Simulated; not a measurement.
# O2La2Sn2, a composed functional: a self-consistent calculation at fixed positions

Program: an electronic-structure code (development build), plane waves with its own PAW datasets. The cell is a known structure type with other elements put in, at an estimated volume. It was generated, and needn't be a real material.

## Input

Lengths are in Å, energies in eV and positions fractional. Keys for the starting density, mixing and convergence are left out.

```yaml
crystal:
  lattice:
    - [4.5229, 0.0, 0.0]
    - [0.0, 4.5229, 0.0]
    - [0.0, 0.0, 7.52844]
  atoms:
    - { symbol: O, position: [0.75, 0.25, 0.5] }
    - { symbol: O, position: [0.25, 0.75, 0.5] }
    - { symbol: La, position: [0.25, 0.25, 0.1702] }
    - { symbol: La, position: [0.75, 0.75, 0.8298] }
    - { symbol: Sn, position: [0.25, 0.25, 0.7145] }
    - { symbol: Sn, position: [0.75, 0.75, 0.2855] }
kpoints:
  mp_grid: { grid: [4, 4, 3], shift: [0.5, 0.5, 0.5] }
magnetization:
  spin_polarized: false
scf:
  occupations: { method: fermi_dirac, width: 0.0259 }
  lower_state_search: "off"
hamiltonian:
  pseudopotentials: { kind: paw }
  xc: { exchange: r2scan, correlation: pbe }
basis:
  ecutwfc: 500
```

## Result

- Free energy: -25739.2260 eV per cell, -4289.8710 eV per atom (its zero depends on the PAW datasets)
- Energy extrapolated to zero smearing: -25739.2138 eV per cell
- Valence electrons: 62
- k-points at the start of the run: 6
- Spin: not polarised

Electrons near each atom are the smooth valence density's integral over a sphere (radii in Å: O 0.95, La 1.40, Sn 1.40). The spheres may overlap, only waves up to 11 Å⁻¹ are summed, and the values aren't ionic charges.

| Atom | Electrons |
|---|---|
| O 1 | 5.40 |
| O 2 | 5.40 |
| La 3 | 8.11 |
| La 4 | 8.11 |
| Sn 5 | 12.03 |
| Sn 6 | 12.03 |

Long-wave Fourier components of the smooth valence density, as its integral over the cell times exp(-iG·r), in electrons:

| h k l | d, Å | Re | Im |
|---|---|---|---|
| 0 0 1 | 7.528 | -8.38 | 0.00 |
| 0 1 1 | 3.877 | 9.26 | 0.00 |
| 0 1 -1 | 3.877 | -9.26 | 0.00 |
| 1 0 1 | 3.877 | 9.26 | 0.00 |
| 1 0 -1 | 3.877 | -9.26 | 0.00 |
| 0 0 2 | 3.764 | -13.1 | 0.00 |
| 1 1 0 | 3.198 | -16.1 | 0.00 |
| 1 -1 0 | 3.198 | 16.1 | 0.00 |
| 1 1 1 | 2.944 | -9.01 | 0.00 |
| 1 1 -1 | 2.944 | -9.01 | 0.00 |
| 1 -1 1 | 2.944 | 9.01 | 0.00 |
| 1 -1 -1 | 2.944 | 9.01 | 0.00 |
| 0 1 2 | 2.893 | -12.8 | 0.00 |
| 0 1 -2 | 2.893 | 12.8 | 0.00 |

This state isn't known to be the ground state.
